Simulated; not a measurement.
# Sb2P2O10, a composed functional: a self-consistent calculation at fixed positions

Program: an electronic-structure code (development build), plane waves with its own PAW datasets. The cell is strained, with displaced atoms. It was generated, and needn't be a real material.

## Input

Lengths are in Å, energies in eV and positions fractional. Keys for the starting density, mixing and convergence are left out.

```yaml
crystal:
  lattice:
    - [3.343303, 3.934829, -0.037798]
    - [3.346459, -3.937497, 0.005157]
    - [3.062293, 0.032684, -6.19409]
  atoms:
    - { symbol: Sb, position: [0.994968, 0.007332, 0.995629] }
    - { symbol: Sb, position: [0.000734, 0.015052, 0.495927] }
    - { symbol: P, position: [0.323731, 0.680517, 0.739956] }
    - { symbol: P, position: [0.647646, 0.32886, 0.259318] }
    - { symbol: O, position: [0.866096, 0.291322, 0.372097] }
    - { symbol: O, position: [0.664229, 0.117879, 0.144394] }
    - { symbol: O, position: [0.128138, 0.713177, 0.628439] }
    - { symbol: O, position: [0.335835, 0.859554, 0.865688] }
    - { symbol: O, position: [0.652363, 0.737038, 0.594991] }
    - { symbol: O, position: [0.275208, 0.386189, 0.895446] }
    - { symbol: O, position: [0.372344, 0.267717, 0.411612] }
    - { symbol: O, position: [0.738048, 0.623011, 0.087391] }
    - { symbol: O, position: [0.880677, 0.072762, 0.745484] }
    - { symbol: O, position: [0.103061, 0.919624, 0.234291] }
kpoints:
  mp_grid: { grid: [4, 4, 3], shift: [0.5, 0.0, 0.5] }
magnetization:
  spin_polarized: false
scf:
  occupations: { method: methfessel_paxton, width: 0.2737 }
  lower_state_search: "off"
hamiltonian:
  pseudopotentials: { kind: paw }
  xc: { exchange: slater, correlation: pbe }
basis:
  ecutwfc: 420
```

## Result

- Free energy: -19450.2253 eV per cell, -1389.3018 eV per atom (its zero depends on the PAW datasets)
- Energy extrapolated to zero smearing: -19450.2253 eV per cell
- Valence electrons: 100
- k-points at the start of the run: 24
- Spin: not polarised

Electrons near each atom are the smooth valence density's integral over a sphere (radii in Å: Sb 1.40, P 1.39, O 0.95). The spheres may overlap, only waves up to 11 Å⁻¹ are summed, and the values aren't ionic charges.

| Atom | Electrons |
|---|---|
| Sb 1 | 14.00 |
| Sb 2 | 14.98 |
| P 3 | 10.52 |
| P 4 | 10.47 |
| O 5 | 6.00 |
| O 6 | 5.92 |
| O 7 | 6.05 |
| O 8 | 5.96 |
| O 9 | 5.87 |
| O 10 | 5.88 |
| O 11 | 6.05 |
| O 12 | 5.88 |
| O 13 | 5.83 |
| O 14 | 5.77 |

Long-wave Fourier components of the smooth valence density, as the integral over the cell of the density times exp(-iG·r), in electrons:

| h k l | d, Å | Re | Im |
|---|---|---|---|
| 0 0 1 | 6.179 | -0.77 | 0.55 |
| 0 1 0 | 4.776 | 25.5 | -0.42 |
| 1 0 0 | 4.750 | 21.6 | 1.25 |
| 1 0 1 | 4.670 | 8.77 | -0.17 |
| 0 1 1 | 4.649 | -13.9 | 1.28 |
| 1 -1 0 | 3.936 | 19.3 | 1.36 |
| 1 1 1 | 3.342 | -1.93 | 0.01 |
| 1 -1 1 | 3.336 | -13.9 | 0.35 |
| 1 -1 -1 | 3.303 | 12.6 | -0.22 |
| 0 1 -1 | 3.265 | 13.2 | 2.15 |
| 1 0 -1 | 3.241 | -12.4 | -0.48 |
| 1 0 2 | 3.166 | 25.8 | -0.58 |
| 0 1 2 | 3.145 | 24.5 | -1.97 |
| 0 0 2 | 3.089 | 10.2 | 0.07 |

This state isn't known to be the ground state.
